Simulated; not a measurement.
# Cu4Ge4Os3Ru, PBE with spin-orbit coupling: a self-consistent calculation at fixed positions

Program: an electronic-structure code (development build), plane waves with its own PAW datasets. The cell is a crystal's, with a point defect. It was generated, and needn't be a real material.

## Input

Lengths are in Å, energies in eV and positions fractional. Keys for the starting density, mixing and convergence are left out.

```yaml
crystal:
  lattice:
    - [6.33443, 0.016863, -0.021392]
    - [0.010504, 3.959631, -0.012842]
    - [-0.023101, -0.022263, 7.084539]
  atoms:
    - { symbol: Cu, position: [0.978105, 0.281456, 0.697994] }
    - { symbol: Cu, position: [0.500655, 0.746727, 0.221961] }
    - { symbol: Cu, position: [0.525311, 0.24026, 0.823242] }
    - { symbol: Cu, position: [0.983318, 0.719327, 0.297462] }
    - { symbol: Ge, position: [0.341314, 0.256832, 0.408738] }
    - { symbol: Ge, position: [0.182619, 0.737565, 0.921705] }
    - { symbol: Ge, position: [0.833504, 0.190441, 0.1086] }
    - { symbol: Ge, position: [0.707886, 0.738569, 0.590307] }
    - { symbol: Os, position: [0.19847, 0.257526, 0.078036] }
    - { symbol: Ru, position: [0.317955, 0.799889, 0.597566] }
    - { symbol: Os, position: [0.693802, 0.255816, 0.41671] }
    - { symbol: Os, position: [0.806792, 0.728887, 0.909891] }
kpoints:
  mp_grid: { grid: [3, 5, 3], shift: [0.5, 0.5, 0.0] }
magnetization:
  noncollinear: true
  spin_orbit: true
scf:
  occupations: { method: fermi_dirac, width: 0.037 }
hamiltonian:
  pseudopotentials: { kind: paw_fr }
  xc: pbe
basis:
  ecutwfc: 420
```

## Result

- Free energy: -83797.9534 eV per cell, -6983.1628 eV per atom (its zero depends on the PAW datasets)
- Energy extrapolated to zero smearing: -83797.9351 eV per cell
- Valence electrons: 196
- k-points at the start of the run: 23
- Spin: spinor wavefunctions, with every site's spin moment under 0.01 μB

Electrons near each atom are the smooth valence density's integral over a sphere (radii in Å: Cu 1.40, Ge 1.40, Os 1.40, Ru 1.40). The spheres may overlap, only waves up to 11 Å⁻¹ are summed, and the values aren't ionic charges.

| Atom | Electrons |
|---|---|
| Cu 1 | 18.50 |
| Cu 2 | 18.50 |
| Cu 3 | 18.41 |
| Cu 4 | 18.50 |
| Ge 5 | 13.76 |
| Ge 6 | 13.83 |
| Ge 7 | 13.77 |
| Ge 8 | 13.77 |
| Os 9 | 15.21 |
| Ru 10 | 15.33 |
| Os 11 | 15.33 |
| Os 12 | 15.15 |

Long-wave Fourier components of the smooth valence density, as its integral over the cell times exp(-iG·r), in electrons:

| h k l | d, Å | Re | Im |
|---|---|---|---|
| 0 0 1 | 7.084 | 0.22 | -1.72 |
| 1 0 0 | 6.334 | -0.07 | 8.23 |
| 1 0 -1 | 4.738 | 13.6 | -5.52 |
| 1 0 1 | 4.707 | 9.41 | -2.66 |
| 0 1 0 | 3.959 | -2.49 | 0.46 |
| 0 0 2 | 3.542 | -13.0 | 4.40 |
| 0 1 -1 | 3.466 | -12.5 | -1.84 |
| 0 1 1 | 3.447 | 15.3 | -2.22 |
| 1 1 0 | 3.365 | -4.71 | 0.67 |
| 1 -1 0 | 3.350 | -8.00 | -2.83 |
| 2 0 0 | 3.167 | 4.79 | 9.50 |
| 1 0 -2 | 3.100 | 0.04 | 2.72 |
| 1 0 2 | 3.083 | -2.14 | -16.5 |
| 1 1 -1 | 3.050 | -1.74 | 7.26 |

This state isn't known to be the ground state.
